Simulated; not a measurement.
# Be2K2F7Pb, a composed functional: a self-consistent calculation at fixed positions

Program: an electronic-structure code (development build), plane waves with its own PAW datasets. The cell is a crystal's, with a point defect. It was generated, and needn't be a real material.

## Input

Lengths are in Å, energies in eV and positions fractional. Keys for the starting density, mixing and convergence are left out.

```yaml
crystal:
  lattice:
    - [5.43754, 0.021734, 0.027168]
    - [-2.699948, 4.624989, -0.025025]
    - [-2.678464, 1.517866, 6.677755]
  atoms:
    - { symbol: Be, position: [0.429102, 0.596269, 0.239989] }
    - { symbol: Be, position: [0.587423, 0.406224, 0.751976] }
    - { symbol: K, position: [0.211845, 0.825555, 0.605168] }
    - { symbol: K, position: [0.761709, 0.212007, 0.369805] }
    - { symbol: F, position: [0.305017, 0.66362, 0.969706] }
    - { symbol: F, position: [0.658923, 0.309048, 0.029924] }
    - { symbol: Pb, position: [0.999387, 0.973933, 0.023358] }
    - { symbol: F, position: [0.249477, 0.74861, 0.306317] }
    - { symbol: F, position: [0.30157, 0.282165, 0.29447] }
    - { symbol: F, position: [0.735329, 0.719205, 0.294011] }
    - { symbol: F, position: [0.721431, 0.288437, 0.699403] }
    - { symbol: F, position: [0.260491, 0.285899, 0.713239] }
kpoints:
  mp_grid: { grid: [4, 4, 3], shift: [0.0, 0.0, 0.0] }
magnetization:
  spin_polarized: false
scf:
  occupations: { method: gaussian, width: 0.0225 }
  lower_state_search: "off"
hamiltonian:
  pseudopotentials: { kind: paw }
  xc: { exchange: rpw86, correlation: pbe }
total_charge: 1
basis:
  ecutwfc: 420
```

## Result

- Free energy: -21016.4782 eV per cell, -1751.3732 eV per atom (its zero depends on the PAW datasets)
- Energy extrapolated to zero smearing: -21016.4782 eV per cell
- Valence electrons: 84
- k-points at the start of the run: 26
- Spin: not polarised

Electrons near each atom are the smooth valence density's integral over a sphere (radii in Å: Be 1.31, K 1.40, F 0.96, Pb 1.40). The spheres may overlap, only waves up to 11 Å⁻¹ are summed, and the values aren't ionic charges.

| Atom | Electrons |
|---|---|
| Be 1 | 5.77 |
| Be 2 | 4.88 |
| K 3 | 7.89 |
| K 4 | 7.92 |
| F 5 | 6.67 |
| F 6 | 6.66 |
| Pb 7 | 11.63 |
| F 8 | 6.71 |
| F 9 | 6.80 |
| F 10 | 6.81 |
| F 11 | 6.79 |
| F 12 | 6.74 |

Long-wave Fourier components of the smooth valence density, as its integral over the cell times exp(-iG·r), in electrons:

| h k l | d, Å | Re | Im |
|---|---|---|---|
| 0 0 1 | 6.695 | 4.12 | -9.04 |
| 1 0 0 | 4.589 | 0.70 | -6.73 |
| 1 -1 -1 | 4.541 | 5.78 | 7.08 |
| 0 1 0 | 4.522 | 1.80 | -5.60 |
| 1 -1 0 | 4.256 | -1.93 | -6.94 |
| 1 0 -1 | 4.252 | -1.05 | 1.11 |
| 0 1 1 | 4.201 | 10.7 | 0.92 |
| 1 0 1 | 3.445 | 6.88 | 2.06 |
| 0 1 -1 | 3.415 | -6.98 | 2.90 |
| 1 -1 -2 | 3.402 | 3.11 | 0.43 |
| 0 0 2 | 3.347 | -5.44 | 1.86 |
| 1 -1 1 | 3.063 | 8.81 | -3.90 |
| 1 0 -2 | 3.046 | 8.89 | 5.54 |
| 0 1 2 | 3.028 | 4.66 | 3.99 |

This state isn't known to be the ground state.
